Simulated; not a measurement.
# Ti6, r2SCAN: a self-consistent calculation at fixed positions

Program: an electronic-structure code (development build), plane waves with its own PAW datasets. The system is an isolated atom, molecule or cluster in a periodic box.

## Input

Lengths are in Å, energies in eV and positions fractional. Keys for the starting density, mixing and convergence are left out.

```yaml
crystal:
  lattice:
    - [12.354076, 0.0, 0.0]
    - [0.0, 12.209671, 0.0]
    - [0.0, 0.0, 9.55145]
  atoms:
    - { symbol: Ti, position: [0.511715688, 0.488422736, 0.50056866], spin: 1 }
    - { symbol: Ti, position: [0.491587531, 0.687451238, 0.370987899], spin: 1 }
    - { symbol: Ti, position: [0.713173823, 0.461777436, 0.390975456], spin: 1 }
    - { symbol: Ti, position: [0.306843933, 0.509626062, 0.601648833], spin: 1 }
    - { symbol: Ti, position: [0.529271184, 0.290218504, 0.629012101], spin: 1 }
    - { symbol: Ti, position: [0.286826177, 0.709781496, 0.470767309], spin: 1 }
kpoints:
  mp_grid: { grid: [1, 1, 1], shift: [0.0, 0.0, 0.0] }
magnetization:
  spin_polarized: true
scf:
  occupations: { method: methfessel_paxton, width: 0.0845 }
hamiltonian:
  pseudopotentials: { kind: paw }
  xc: r2scan
basis:
  ecutwfc: 500
```

## Result

- Free energy: -15006.6587 eV per cell, -2501.1098 eV per atom (its zero depends on the PAW datasets)
- Energy extrapolated to zero smearing: -15006.6587 eV per cell
- Valence electrons: 72
- k-points at the start of the run: 1
- Spin: collinear
- Total spin moment of the cell: about 14.0 μB

Electrons near each atom are the smooth valence density's integral over a sphere (radii in Å: Ti 1.40). The spheres may overlap, only waves up to 11 Å⁻¹ are summed, and the values aren't ionic charges. The spin moments are the program's own, from other spheres that don't overlap.

| Atom | Electrons | Spin moment, μB |
|---|---|---|
| Ti 1 | 10.68 | 1.41 |
| Ti 2 | 10.56 | 1.71 |
| Ti 3 | 10.49 | 1.84 |
| Ti 4 | 10.56 | 1.70 |
| Ti 5 | 10.49 | 1.84 |
| Ti 6 | 10.57 | 1.75 |

Long-wave Fourier components of the smooth valence density, as its integral over the cell times exp(-iG·r), in electrons:

| h k l | d, Å | Re | Im |
|---|---|---|---|
| 1 0 0 | 12.354 | -43.9 | -8.52 |
| 0 1 0 | 12.210 | -44.6 | 7.85 |
| 0 0 1 | 9.552 | -55.7 | -2.43 |
| 1 1 0 | 8.684 | 41.6 | 0.53 |
| 1 -1 0 | 8.684 | 9.19 | 2.48 |
| 1 0 1 | 7.556 | 42.1 | 8.56 |
| 1 0 -1 | 7.556 | 24.6 | 8.61 |
| 0 1 1 | 7.523 | 49.8 | -6.11 |
| 0 1 -1 | 7.523 | 20.8 | -9.37 |
| 1 1 1 | 6.425 | -59.3 | -3.12 |
| 1 1 -1 | 6.425 | -9.37 | 1.66 |
| 1 -1 1 | 6.425 | -3.78 | -1.33 |
| 1 -1 -1 | 6.425 | -9.84 | -4.50 |
| 2 0 0 | 6.177 | 4.03 | 2.84 |

A later search on this cell and these settings reached a state 10 meV per atom lower, so the state above isn't the ground state.
